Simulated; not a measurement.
# CaV2Ge2, PBE: a self-consistent calculation at fixed positions

Program: an electronic-structure code (development build), plane waves with its own PAW datasets. The cell is a known structure type with other elements put in, then strained and with its atoms displaced. It was generated, and needn't be a real material.

## Input

Lengths are in Å, energies in eV and positions fractional. Keys for the starting density, mixing and convergence are left out.

```yaml
crystal:
  lattice:
    - [-0.027659, 4.21577, 0.012324]
    - [4.355602, -0.027659, 0.025885]
    - [2.134084, 2.079826, -4.910125]
  atoms:
    - { symbol: Ca, position: [0.04317, 0.028784, 0.977859] }
    - { symbol: V, position: [0.759008, 0.27308, 0.465493] }
    - { symbol: V, position: [0.236136, 0.776846, 0.490558] }
    - { symbol: Ge, position: [0.314254, 0.402507, 0.240433] }
    - { symbol: Ge, position: [0.646345, 0.600736, 0.770753] }
kpoints:
  mp_grid: { grid: [5, 5, 4], shift: [0.0, 0.5, 0.0] }
magnetization:
  spin_polarized: false
scf:
  occupations: { method: fermi_dirac }
  lower_state_search: "off"
hamiltonian:
  pseudopotentials: { kind: paw }
  xc: pbe
basis:
  ecutwfc: 420
```

## Result

- Free energy: -16231.4334 eV per cell, -3246.2867 eV per atom (its zero depends on the PAW datasets)
- Energy extrapolated to zero smearing: -16231.3444 eV per cell
- Valence electrons: 64
- k-points at the start of the run: 51
- Spin: not polarised

Electrons near each atom are the smooth valence density's integral over a sphere (radii in Å: Ca 1.40, V 1.40, Ge 1.40). The spheres may overlap, only waves up to 11 Å⁻¹ are summed, and the values aren't ionic charges.

| Atom | Electrons |
|---|---|
| Ca 1 | 8.54 |
| V 2 | 12.32 |
| V 3 | 12.23 |
| Ge 4 | 13.58 |
| Ge 5 | 13.32 |

Long-wave Fourier components of the smooth valence density, as its integral over the cell times exp(-iG·r), in electrons:

| h k l | d, Å | Re | Im |
|---|---|---|---|
| 0 0 1 | 4.929 | -11.5 | -1.98 |
| 0 1 0 | 4.002 | -11.1 | -1.10 |
| 0 1 1 | 3.966 | -9.56 | 0.42 |
| 1 0 0 | 3.884 | -2.99 | -3.19 |
| 1 0 1 | 3.868 | -13.1 | -2.67 |
| 1 -1 0 | 3.049 | 6.87 | -1.00 |
| 1 1 1 | 3.010 | 7.71 | -0.17 |
| 0 1 -1 | 2.638 | 14.8 | -1.63 |
| 0 1 2 | 2.608 | 19.6 | -0.20 |
| 1 0 -1 | 2.599 | 16.5 | 0.60 |
| 1 -1 1 | 2.598 | 27.8 | 5.62 |
| 1 -1 -1 | 2.588 | 13.7 | -1.55 |
| 1 0 2 | 2.584 | 9.55 | 0.03 |
| 1 1 0 | 2.583 | 17.2 | -4.38 |

This state isn't known to be the ground state.
